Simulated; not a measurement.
# H2Y2C, a composed functional: a self-consistent calculation at fixed positions

Program: an electronic-structure code (development build), plane waves with its own PAW datasets. The cell is strained, with displaced atoms. It was generated, and needn't be a real material.

## Input

Lengths are in Å, energies in eV and positions fractional. Keys for the starting density, mixing and convergence are left out.

```yaml
crystal:
  lattice:
    - [1.827253, 3.141409, -0.003843]
    - [-1.836005, 3.146462, -0.01832]
    - [0.023751, -0.020993, 6.270131]
  atoms:
    - { symbol: H, position: [0.336743, 0.34217, 0.630641] }
    - { symbol: H, position: [0.685659, 0.660238, 0.364028] }
    - { symbol: "Y", position: [0.355937, 0.311433, 0.20451] }
    - { symbol: "Y", position: [0.652956, 0.740003, 0.744144] }
    - { symbol: C, position: [0.936476, 0.012834, 0.01404] }
kpoints:
  mp_grid: { grid: [6, 6, 3], shift: [0.0, 0.0, 0.5] }
magnetization:
  spin_polarized: false
scf:
  occupations: { method: fermi_dirac, width: 0.0619 }
  lower_state_search: "off"
hamiltonian:
  pseudopotentials: { kind: paw }
  xc: { exchange: { rpbe: 0.79, rpw86: 0.21 }, correlation: pbesol }
basis:
  ecutwfc: 420
```

## Result

- Free energy: -8026.6952 eV per cell, -1605.3390 eV per atom (its zero depends on the PAW datasets)
- Energy extrapolated to zero smearing: -8026.6938 eV per cell
- Valence electrons: 28
- k-points at the start of the run: 56
- Spin: not polarised

Electrons near each atom are the smooth valence density's integral over a sphere (radii in Å: H 0.66, Y 1.40, C 1.06). The spheres may overlap, only waves up to 11 Å⁻¹ are summed, and the values aren't ionic charges.

| Atom | Electrons |
|---|---|
| H 1 | 0.71 |
| H 2 | 0.69 |
| Y 3 | 9.04 |
| Y 4 | 8.91 |
| C 5 | 3.69 |

Long-wave Fourier components of the smooth valence density, as its integral over the cell times exp(-iG·r), in electrons:

| h k l | d, Å | Re | Im |
|---|---|---|---|
| 0 0 1 | 6.270 | 4.74 | -0.03 |
| 0 1 0 | 3.169 | -0.74 | 0.19 |
| 1 0 0 | 3.161 | -4.99 | 1.30 |
| 1 1 0 | 3.144 | -5.46 | 2.30 |
| 0 0 2 | 3.135 | -7.81 | -3.84 |
| 0 1 -1 | 2.840 | 10.8 | -2.91 |
| 1 0 1 | 2.826 | -4.80 | -0.52 |
| 1 0 -1 | 2.819 | 8.50 | -0.11 |
| 1 1 -1 | 2.818 | -4.05 | 3.63 |
| 0 1 1 | 2.817 | -5.95 | -0.40 |
| 1 1 1 | 2.803 | 8.36 | 0.44 |
| 0 1 -2 | 2.240 | 5.44 | -1.34 |
| 1 0 2 | 2.230 | 3.01 | 1.24 |
| 1 1 -2 | 2.228 | 3.07 | -0.74 |

This state isn't known to be the ground state.
